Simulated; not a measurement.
# Sr2As4Cu8, PBE: a self-consistent calculation at fixed positions

Program: an electronic-structure code (development build), plane waves with its own PAW datasets. The cell is a slab in vacuum. It was generated, and needn't be a real material.

## Input

Lengths are in Å, energies in eV and positions fractional. Keys for the starting density, mixing and convergence are left out.

```yaml
crystal:
  lattice:
    - [8.358815, 0.0, 0.0]
    - [-1.146575, -4.103076, 0.0]
    - [0.0, 0.0, 21.8232517]
  atoms:
    - { symbol: Sr, position: [0.938626, 0.393853, 0.46905275] }
    - { symbol: Sr, position: [0.839037, 0.862305, 0.63091046] }
    - { symbol: As, position: [0.725803, 0.262134, 0.34391468] }
    - { symbol: As, position: [0.650523, 0.749877, 0.50026938] }
    - { symbol: As, position: [0.22081, 0.042846, 0.42638429] }
    - { symbol: As, position: [0.115475, 0.486155, 0.59087696] }
    - { symbol: Cu, position: [0.360351, 0.602913, 0.48888507] }
    - { symbol: Cu, position: [0.270333, 0.049981, 0.65608532] }
    - { symbol: Cu, position: [0.500035, 0.145894, 0.44159289] }
    - { symbol: Cu, position: [0.423182, 0.670667, 0.60547638] }
    - { symbol: Cu, position: [0.279178, 0.548833, 0.3700625] }
    - { symbol: Cu, position: [0.216949, 0.052868, 0.54122428] }
    - { symbol: Cu, position: [0.637218, 0.727775, 0.39062018] }
    - { symbol: Cu, position: [0.576703, 0.224784, 0.55863292] }
kpoints:
  mp_grid: { grid: [3, 5, 1], shift: [0.0, 0.0, 0.0] }
magnetization:
  spin_polarized: false
scf:
  occupations: { method: fermi_dirac }
hamiltonian:
  pseudopotentials: { kind: paw }
  xc: pbe
basis:
  ecutwfc: 420
efield:
  axis: 3
  dipole_correction: true
```

## Result

- Free energy: -79513.3411 eV per cell, -5679.5244 eV per atom (its zero depends on the PAW datasets)
- Energy extrapolated to zero smearing: -79513.2434 eV per cell
- Valence electrons: 232
- k-points at the start of the run: 8
- Spin: not polarised

Electrons near each atom are the smooth valence density's integral over a sphere (radii in Å: Sr 1.40, As 1.40, Cu 1.40). The spheres may overlap, only waves up to 11 Å⁻¹ are summed, and the values aren't ionic charges.

| Atom | Electrons |
|---|---|
| Sr 1 | 8.05 |
| Sr 2 | 7.97 |
| As 3 | 13.83 |
| As 4 | 14.21 |
| As 5 | 14.21 |
| As 6 | 14.11 |
| Cu 7 | 18.66 |
| Cu 8 | 18.19 |
| Cu 9 | 18.69 |
| Cu 10 | 18.40 |
| Cu 11 | 18.24 |
| Cu 12 | 18.59 |
| Cu 13 | 18.57 |
| Cu 14 | 18.44 |

Long-wave Fourier components of the smooth valence density, as its integral over the cell times exp(-iG·r), in electrons:

| h k l | d, Å | Re | Im |
|---|---|---|---|
| 0 0 1 | 21.823 | -191 | -0.58 |
| 0 0 2 | 10.912 | 93.6 | 0.88 |
| 1 0 0 | 8.050 | -60.6 | -41.3 |
| 1 0 1 | 7.553 | 74.8 | 42.9 |
| 1 0 -1 | 7.553 | 30.2 | 25.9 |
| 0 0 3 | 7.274 | -0.70 | -0.19 |
| 1 0 2 | 6.478 | -58.4 | -30.0 |
| 1 0 -2 | 6.478 | -6.99 | -5.22 |
| 0 0 4 | 5.456 | -42.5 | -1.99 |
| 1 0 3 | 5.397 | 20.1 | 10.6 |
| 1 0 -3 | 5.397 | 1.42 | -10.2 |
| 1 0 4 | 4.516 | 14.4 | 4.67 |
| 1 0 -4 | 4.516 | -5.80 | 14.3 |
| 0 0 5 | 4.365 | 33.2 | 4.96 |

This state isn't known to be the ground state.
